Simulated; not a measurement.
# CaPd3, PBE: a self-consistent calculation at fixed positions

Program: an electronic-structure code (development build), plane waves with its own PAW datasets. The cell is a known structure type with other elements put in, then strained and with its atoms displaced. It was generated, and needn't be a real material.

## Input

Lengths are in Å, energies in eV and positions fractional. Keys for the starting density, mixing and convergence are left out.

```yaml
crystal:
  lattice:
    - [4.22039, 0.0082, -0.019274]
    - [0.0082, 4.135079, 0.003234]
    - [-0.019274, 0.003234, 4.151336]
  atoms:
    - { symbol: Ca, position: [0.992589, 0.026748, 0.908941] }
    - { symbol: Pd, position: [0.986296, 0.534192, 0.472245] }
    - { symbol: Pd, position: [0.503564, 0.041394, 0.484815] }
    - { symbol: Pd, position: [0.483125, 0.502971, 0.014122] }
kpoints:
  mp_grid: { grid: [4, 4, 4], shift: [0.0, 0.5, 0.5] }
magnetization:
  spin_polarized: false
scf:
  occupations: { method: fermi_dirac, width: 0.0105 }
  lower_state_search: "off"
hamiltonian:
  pseudopotentials: { kind: paw }
  xc: pbe
basis:
  ecutwfc: 420
```

## Result

- Free energy: -22737.0783 eV per cell, -5684.2696 eV per atom (its zero depends on the PAW datasets)
- Energy extrapolated to zero smearing: -22737.0770 eV per cell
- Valence electrons: 64
- k-points at the start of the run: 32
- Spin: not polarised

Electrons near each atom are the smooth valence density's integral over a sphere (radii in Å: Ca 1.40, Pd 1.40). The spheres may overlap, only waves up to 11 Å⁻¹ are summed, and the values aren't ionic charges.

| Atom | Electrons |
|---|---|
| Ca 1 | 8.70 |
| Pd 2 | 17.23 |
| Pd 3 | 17.23 |
| Pd 4 | 17.21 |

Long-wave Fourier components of the smooth valence density, as its integral over the cell times exp(-iG·r), in electrons:

| h k l | d, Å | Re | Im |
|---|---|---|---|
| 1 0 0 | 4.220 | -7.17 | 0.37 |
| 0 0 1 | 4.151 | -8.06 | -1.20 |
| 0 1 0 | 4.135 | -7.39 | -1.55 |
| 1 0 -1 | 2.973 | -6.57 | -5.40 |
| 1 1 0 | 2.959 | -5.51 | 5.04 |
| 1 -1 0 | 2.948 | -5.34 | -3.51 |
| 1 0 1 | 2.946 | -6.63 | 0.89 |
| 0 1 1 | 2.932 | -6.16 | 4.81 |
| 0 1 -1 | 2.927 | -7.48 | -4.90 |
| 1 1 -1 | 2.416 | 30.7 | -7.57 |
| 1 -1 -1 | 2.412 | 32.3 | 2.96 |
| 1 1 1 | 2.404 | 32.2 | 0.63 |
| 1 -1 1 | 2.395 | 29.8 | 10.9 |
| 2 0 0 | 2.110 | 27.6 | 3.06 |

This state isn't known to be the ground state.
